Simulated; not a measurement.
# La3Sn6GeCo2, r2SCAN: a self-consistent calculation at fixed positions

Program: an electronic-structure code (development build), plane waves with its own PAW datasets. The cell is a crystal's, with a point defect. It was generated, and needn't be a real material.

## Input

Lengths are in Å, energies in eV and positions fractional. Keys for the starting density, mixing and convergence are left out.

```yaml
crystal:
  lattice:
    - [4.56288, -0.05373, -0.097236]
    - [2.442981, -13.390205, -0.343694]
    - [0.097448, -0.098359, -4.598846]
  atoms:
    - { symbol: La, position: [0.242004, 0.63616, 0.060468] }
    - { symbol: La, position: [0.865269, 0.376492, 0.013401] }
    - { symbol: Sn, position: [0.142192, 0.808676, 0.488562] }
    - { symbol: Sn, position: [0.918067, 0.193405, 0.441262] }
    - { symbol: La, position: [0.565128, 0.999127, 0.506128] }
    - { symbol: Sn, position: [0.943765, 0.991996, 0.031564] }
    - { symbol: Sn, position: [0.298766, 0.441013, 0.471539] }
    - { symbol: Sn, position: [0.682409, 0.571489, 0.497153] }
    - { symbol: Sn, position: [0.386873, 0.196422, 0.061463] }
    - { symbol: Ge, position: [0.620856, 0.804528, 0.985631] }
    - { symbol: Co, position: [0.42129, 0.231911, 0.479744] }
    - { symbol: Co, position: [0.640999, 0.74589, 0.502568] }
kpoints:
  mp_grid: { grid: [4, 2, 4], shift: [0.0, 0.0, 0.5] }
magnetization:
  spin_polarized: false
scf:
  occupations: { method: fermi_dirac }
  lower_state_search: "off"
hamiltonian:
  pseudopotentials: { kind: paw }
  xc: r2scan
basis:
  ecutwfc: 500
```

## Result

- Free energy: -69593.0863 eV per cell, -5799.4239 eV per atom (its zero depends on the PAW datasets)
- Energy extrapolated to zero smearing: -69592.9528 eV per cell
- Valence electrons: 165
- k-points at the start of the run: 16
- Spin: not polarised

Electrons near each atom are the smooth valence density's integral over a sphere (radii in Å: La 1.40, Sn 1.40, Ge 1.40, Co 1.39). The spheres may overlap, only waves up to 11 Å⁻¹ are summed, and the values aren't ionic charges.

| Atom | Electrons |
|---|---|
| La 1 | 8.29 |
| La 2 | 8.25 |
| Sn 3 | 12.48 |
| Sn 4 | 12.61 |
| La 5 | 8.35 |
| Sn 6 | 12.37 |
| Sn 7 | 12.41 |
| Sn 8 | 12.54 |
| Sn 9 | 12.83 |
| Ge 10 | 12.91 |
| Co 11 | 17.55 |
| Co 12 | 17.13 |

Long-wave Fourier components of the smooth valence density, as its integral over the cell times exp(-iG·r), in electrons:

| h k l | d, Å | Re | Im |
|---|---|---|---|
| 0 1 0 | 13.351 | 5.02 | 2.42 |
| 0 2 0 | 6.676 | -32.7 | -3.68 |
| 0 0 1 | 4.593 | -33.5 | -16.5 |
| 1 1 0 | 4.511 | -13.1 | 3.80 |
| 1 0 0 | 4.477 | -22.0 | 6.68 |
| 0 3 0 | 4.450 | -21.3 | 0.61 |
| 0 1 1 | 4.401 | 4.21 | -0.15 |
| 0 1 -1 | 4.287 | 21.6 | 1.18 |
| 1 2 0 | 4.095 | 23.1 | 9.73 |
| 1 -1 0 | 4.021 | 25.9 | 7.67 |
| 0 2 1 | 3.861 | 10.9 | 11.1 |
| 0 2 -1 | 3.710 | 21.8 | 3.00 |
| 1 3 0 | 3.507 | 19.1 | 6.46 |
| 1 -2 0 | 3.429 | 18.7 | -4.86 |

This state isn't known to be the ground state.
